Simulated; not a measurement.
# Cs3F6Bi, r2SCAN: a self-consistent calculation at fixed positions

Program: an electronic-structure code (development build), plane waves with its own PAW datasets. The cell is a known structure type with other elements put in, then strained and with its atoms displaced. It was generated, and needn't be a real material.

## Input

Lengths are in Å, energies in eV and positions fractional. Keys for the starting density, mixing and convergence are left out.

```yaml
crystal:
  lattice:
    - [-0.001224, 4.810025, 4.690949]
    - [5.073991, -0.023576, 4.713301]
    - [5.115043, 4.873429, -0.064628]
  atoms:
    - { symbol: Cs, position: [0.487484, 0.518531, 0.487988] }
    - { symbol: F, position: [0.75889, 0.253173, 0.215611] }
    - { symbol: F, position: [0.240179, 0.718762, 0.245723] }
    - { symbol: F, position: [0.211224, 0.740968, 0.818994] }
    - { symbol: F, position: [0.755509, 0.242872, 0.745961] }
    - { symbol: F, position: [0.232562, 0.220395, 0.78994] }
    - { symbol: F, position: [0.761022, 0.777432, 0.221345] }
    - { symbol: Bi, position: [0.996922, 0.025012, 0.003071] }
    - { symbol: Cs, position: [0.276261, 0.242253, 0.226014] }
    - { symbol: Cs, position: [0.733442, 0.755882, 0.791364] }
kpoints:
  mp_grid: { grid: [3, 3, 3], shift: [0.5, 0.5, 0.5] }
magnetization:
  spin_polarized: false
scf:
  occupations: { method: gaussian, width: 0.0452 }
  lower_state_search: "off"
hamiltonian:
  pseudopotentials: { kind: paw }
  xc: r2scan
basis:
  ecutwfc: 500
```

## Result

- Free energy: -34336.6007 eV per cell, -3433.6601 eV per atom (its zero depends on the PAW datasets)
- Energy extrapolated to zero smearing: -34336.6007 eV per cell
- Valence electrons: 84
- k-points at the start of the run: 14
- Spin: not polarised

Electrons near each atom are the smooth valence density's integral over a sphere (radii in Å: Cs 1.40, F 0.96, Bi 1.40). The spheres may overlap, only waves up to 11 Å⁻¹ are summed, and the values aren't ionic charges.

| Atom | Electrons |
|---|---|
| Cs 1 | 6.83 |
| F 2 | 6.71 |
| F 3 | 6.72 |
| F 4 | 6.69 |
| F 5 | 6.69 |
| F 6 | 6.77 |
| F 7 | 6.72 |
| Bi 8 | 12.62 |
| Cs 9 | 6.67 |
| Cs 10 | 6.67 |

Long-wave Fourier components of the smooth valence density, as its integral over the cell times exp(-iG·r), in electrons:

| h k l | d, Å | Re | Im |
|---|---|---|---|
| 0 0 1 | 5.710 | 15.2 | -1.43 |
| 0 1 0 | 5.648 | 6.66 | -1.10 |
| 1 0 0 | 5.609 | 7.56 | 0.04 |
| 1 1 1 | 5.606 | 8.03 | -1.55 |
| 0 1 1 | 5.095 | 19.4 | 1.04 |
| 1 0 1 | 4.853 | 18.4 | 0.92 |
| 1 1 0 | 4.734 | 18.5 | 1.46 |
| 1 1 2 | 3.528 | 9.78 | -3.74 |
| 1 -1 0 | 3.500 | 8.55 | 2.63 |
| 1 0 -1 | 3.483 | 10.4 | -2.35 |
| 1 2 1 | 3.453 | 7.68 | -0.57 |
| 0 1 -1 | 3.420 | 8.29 | -1.62 |
| 2 1 1 | 3.358 | 8.29 | -2.52 |
| 0 1 2 | 3.056 | -0.70 | -0.17 |

This state isn't known to be the ground state.
